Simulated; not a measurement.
# Pd3Tb, PBE +U: a self-consistent calculation at fixed positions

Program: an electronic-structure code (development build), plane waves with its own PAW datasets. The cell matches entry 1522420 of the Crystallography Open Database, at 0.973 times its volume per atom.

## Input

Lengths are in Å, energies in eV and positions fractional. Keys for the starting density, mixing and convergence are left out.

```yaml
crystal:
  lattice:
    - [4.04220512, 0.0, 0.0]
    - [0.0, 4.04220512, 0.0]
    - [0.0, 0.0, 4.04220512]
  atoms:
    - { symbol: Pd, position: [0.0, 0.5, 0.5], spin: 1.0 }
    - { symbol: Pd, position: [0.5, 0.0, 0.5], spin: -1.0 }
    - { symbol: Pd, position: [0.5, 0.5, 0.0], spin: 1.0 }
    - { symbol: Tb, position: [0.0, 0.0, 0.0], spin: -6.0 }
kpoints:
  mp_grid: { grid: [5, 5, 5], shift: [0.0, 0.0, 0.0] }
magnetization:
  spin_polarized: true
scf:
  occupations: { method: fermi_dirac, width: 0.1419 }
hamiltonian:
  pseudopotentials: { kind: paw }
  xc: pbe
  hubbard:
    projectors: all-electron-ortho-atomic
    sites:
      - { species: Pd, l: d, u_eff: 2.62 }
      - { species: Tb, l: f, u_eff: 7.16 }
basis:
  ecutwfc: 420
```

## Result

- Free energy: -30863.0176 eV per cell, -7715.7544 eV per atom (its zero depends on the PAW datasets)
- Energy extrapolated to zero smearing: -30862.9717 eV per cell
- Valence electrons: 73
- k-points at the start of the run: 63 (the crystal's symmetry wasn't imposed)
- Spin: collinear
- Total spin moment of the cell: about -6.1 μB

Electrons near each atom are the smooth valence density's integral over a sphere (radii in Å: Pd 1.40, Tb 1.40). The spheres may overlap, only waves up to 11 Å⁻¹ are summed, and the values aren't ionic charges. The spin moments are the program's own, from other spheres that don't overlap.

| Atom | Electrons | Spin moment, μB |
|---|---|---|
| Pd 1 | 17.47 | 0.01 |
| Pd 2 | 17.47 | 0.01 |
| Pd 3 | 17.47 | 0.01 |
| Tb 4 | 16.93 | -6.04 |

Long-wave Fourier components of the smooth valence density, as its integral over the cell times exp(-iG·r), in electrons:

| h k l | d, Å | Re | Im |
|---|---|---|---|
| 0 0 1 | 4.042 | -0.20 | 0.00 |
| 0 1 0 | 4.042 | -0.20 | 0.00 |
| 1 0 0 | 4.042 | -0.20 | 0.00 |
| 0 1 1 | 2.858 | -0.20 | 0.00 |
| 0 1 -1 | 2.858 | -0.20 | 0.00 |
| 1 0 1 | 2.858 | -0.19 | 0.00 |
| 1 0 -1 | 2.858 | -0.19 | 0.00 |
| 1 1 0 | 2.858 | -0.19 | 0.00 |
| 1 -1 0 | 2.858 | -0.19 | 0.00 |
| 1 1 1 | 2.334 | 36.5 | 0.00 |
| 1 1 -1 | 2.334 | 36.5 | 0.00 |
| 1 -1 1 | 2.334 | 36.5 | 0.00 |
| 1 -1 -1 | 2.334 | 36.5 | 0.00 |
| 0 0 2 | 2.021 | 30.3 | 0.00 |

This state isn't known to be the ground state. An open f shell has many self-consistent states, and a run often ends in a higher one.
